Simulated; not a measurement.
# KCdO6N3, PBE: a self-consistent calculation at fixed positions

Program: an electronic-structure code (development build), plane waves with its own PAW datasets. The cell matches entry 1531098 of the Crystallography Open Database, at 0.982 times its volume per atom.

## Input

Lengths are in Å, energies in eV and positions fractional. Keys for the starting density, mixing and convergence are left out.

```yaml
crystal:
  lattice:
    - [3.771911, 2.177715, 3.024835]
    - [-3.771911, 2.177715, 3.024835]
    - [0.0, -4.35543, 3.024835]
  atoms:
    - { symbol: K, position: [0.6396, 0.6395, 0.6396] }
    - { symbol: Cd, position: [0.1096, 0.1095, 0.1096] }
    - { symbol: O, position: [0.9275, 0.1641, 0.6814] }
    - { symbol: O, position: [0.6814, 0.9275, 0.1641] }
    - { symbol: O, position: [0.1641, 0.6814, 0.9275] }
    - { symbol: "N", position: [0.1245, 0.1745, 0.5631] }
    - { symbol: "N", position: [0.5631, 0.1245, 0.1745] }
    - { symbol: "N", position: [0.1745, 0.5631, 0.1245] }
    - { symbol: O, position: [0.3232, 0.1657, 0.6846] }
    - { symbol: O, position: [0.6846, 0.3232, 0.1657] }
    - { symbol: O, position: [0.1657, 0.6846, 0.3232] }
kpoints:
  mp_grid: { grid: [4, 4, 4], shift: [0.5, 0.5, 0.5] }
magnetization:
  spin_polarized: false
scf:
  occupations: { method: fermi_dirac }
  lower_state_search: "off"
hamiltonian:
  pseudopotentials: { kind: paw }
  xc: pbe
basis:
  ecutwfc: 420
```

## Result

- Free energy: -14340.9168 eV per cell, -1303.7197 eV per atom (its zero depends on the PAW datasets)
- Energy extrapolated to zero smearing: -14340.9168 eV per cell
- Valence electrons: 80
- k-points at the start of the run: 32
- Spin: not polarised

Electrons near each atom are the smooth valence density's integral over a sphere (radii in Å: K 1.40, Cd 1.40, O 0.95, N 1.02). The spheres may overlap, only waves up to 11 Å⁻¹ are summed, and the values aren't ionic charges.

| Atom | Electrons |
|---|---|
| K 1 | 7.79 |
| Cd 2 | 18.61 |
| O 3 | 6.01 |
| O 4 | 6.01 |
| O 5 | 6.01 |
| N 6 | 6.21 |
| N 7 | 6.21 |
| N 8 | 6.22 |
| O 9 | 6.00 |
| O 10 | 6.00 |
| O 11 | 6.00 |

Long-wave Fourier components of the smooth valence density, as its integral over the cell times exp(-iG·r), in electrons:

| h k l | d, Å | Re | Im |
|---|---|---|---|
| 0 0 1 | 5.302 | 13.3 | -12.6 |
| 0 1 0 | 5.302 | 13.3 | -12.6 |
| 1 0 0 | 5.302 | 13.3 | -12.6 |
| 1 0 -1 | 3.772 | 8.96 | -2.93 |
| 0 1 -1 | 3.772 | 8.96 | 2.95 |
| 1 -1 0 | 3.772 | 8.96 | 2.92 |
| 1 1 0 | 3.727 | 4.95 | -9.45 |
| 0 1 1 | 3.727 | 4.95 | -9.45 |
| 1 0 1 | 3.727 | 4.94 | -9.45 |
| 1 1 -1 | 3.074 | -2.91 | 7.40 |
| 1 -1 1 | 3.074 | -2.92 | 7.39 |
| 1 -1 -1 | 3.074 | -2.91 | -7.40 |
| 1 1 1 | 3.025 | 11.7 | -0.86 |
| 0 0 2 | 2.651 | -7.24 | -29.9 |

This state isn't known to be the ground state.
